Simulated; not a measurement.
# Os4Ba2, r2SCAN with spin-orbit coupling: a self-consistent calculation at fixed positions

Program: an electronic-structure code (development build), plane waves with its own PAW datasets. The cell is a known structure type with other elements put in, at an estimated volume. It was generated, and needn't be a real material.

## Input

Lengths are in Å, energies in eV and positions fractional. Keys for the starting density, mixing and convergence are left out.

```yaml
crystal:
  lattice:
    - [0.0, 4.666286, 0.0]
    - [4.666286, 0.0, 0.0]
    - [2.333143, 2.333143, -7.209798]
  atoms:
    - { symbol: Os, position: [0.41678, 0.41678, 0.16644], spin: 2, spin_axis: [0.29426, 0.29426, -0.9093] }
    - { symbol: Os, position: [0.16678, 0.66678, 0.66644], spin: 2, spin_axis: [0.29426, 0.29426, -0.9093] }
    - { symbol: Os, position: [0.33322, 0.83322, 0.33356], spin: 2, spin_axis: [0.29426, 0.29426, -0.9093] }
    - { symbol: Os, position: [0.58322, 0.58322, 0.83356], spin: 2, spin_axis: [0.29426, 0.29426, -0.9093] }
    - { symbol: Ba, position: [0.0, 0.0, 0.0] }
    - { symbol: Ba, position: [0.75, 0.25, 0.5] }
kpoints:
  mp_grid: { grid: [4, 4, 3], shift: [0.5, 0.5, 0.5] }
magnetization:
  noncollinear: true
  spin_orbit: true
scf:
  occupations: { method: fermi_dirac }
hamiltonian:
  pseudopotentials: { kind: paw_fr }
  xc: r2scan
basis:
  ecutwfc: 500
```

## Result

- Free energy: -57390.2627 eV per cell, -9565.0438 eV per atom (its zero depends on the PAW datasets)
- Energy extrapolated to zero smearing: -57390.1776 eV per cell
- Valence electrons: 84
- k-points at the start of the run: 16
- Spin: spinor wavefunctions, with every site's spin moment under 0.01 μB

Electrons near each atom are the smooth valence density's integral over a sphere (radii in Å: Os 1.40, Ba 1.40). The spheres may overlap, only waves up to 11 Å⁻¹ are summed, and the values aren't ionic charges.

| Atom | Electrons |
|---|---|
| Os 1 | 14.84 |
| Os 2 | 14.84 |
| Os 3 | 14.84 |
| Os 4 | 14.84 |
| Ba 5 | 7.41 |
| Ba 6 | 7.41 |

Long-wave Fourier components of the smooth valence density, as its integral over the cell times exp(-iG·r), in electrons:

| h k l | d, Å | Re | Im |
|---|---|---|---|
| 0 1 0 | 4.440 | -15.3 | 15.3 |
| 0 1 1 | 4.440 | -15.3 | -15.3 |
| 1 0 0 | 4.440 | -15.3 | -15.3 |
| 1 0 1 | 4.440 | -15.3 | 15.3 |
| 0 0 2 | 3.605 | -12.1 | 0.00 |
| 0 1 2 | 3.348 | 3.94 | -3.94 |
| 0 1 -1 | 3.348 | 3.94 | 3.94 |
| 1 0 2 | 3.348 | 3.94 | 3.94 |
| 1 0 -1 | 3.348 | 3.94 | -3.94 |
| 1 1 0 | 3.000 | 25.0 | 0.00 |
| 1 1 2 | 3.000 | 25.0 | 0.00 |
| 1 -1 1 | 3.000 | 25.0 | 0.00 |
| 1 -1 -1 | 3.000 | 25.0 | 0.00 |
| 0 1 3 | 2.453 | 14.5 | 14.5 |

This state isn't known to be the ground state.
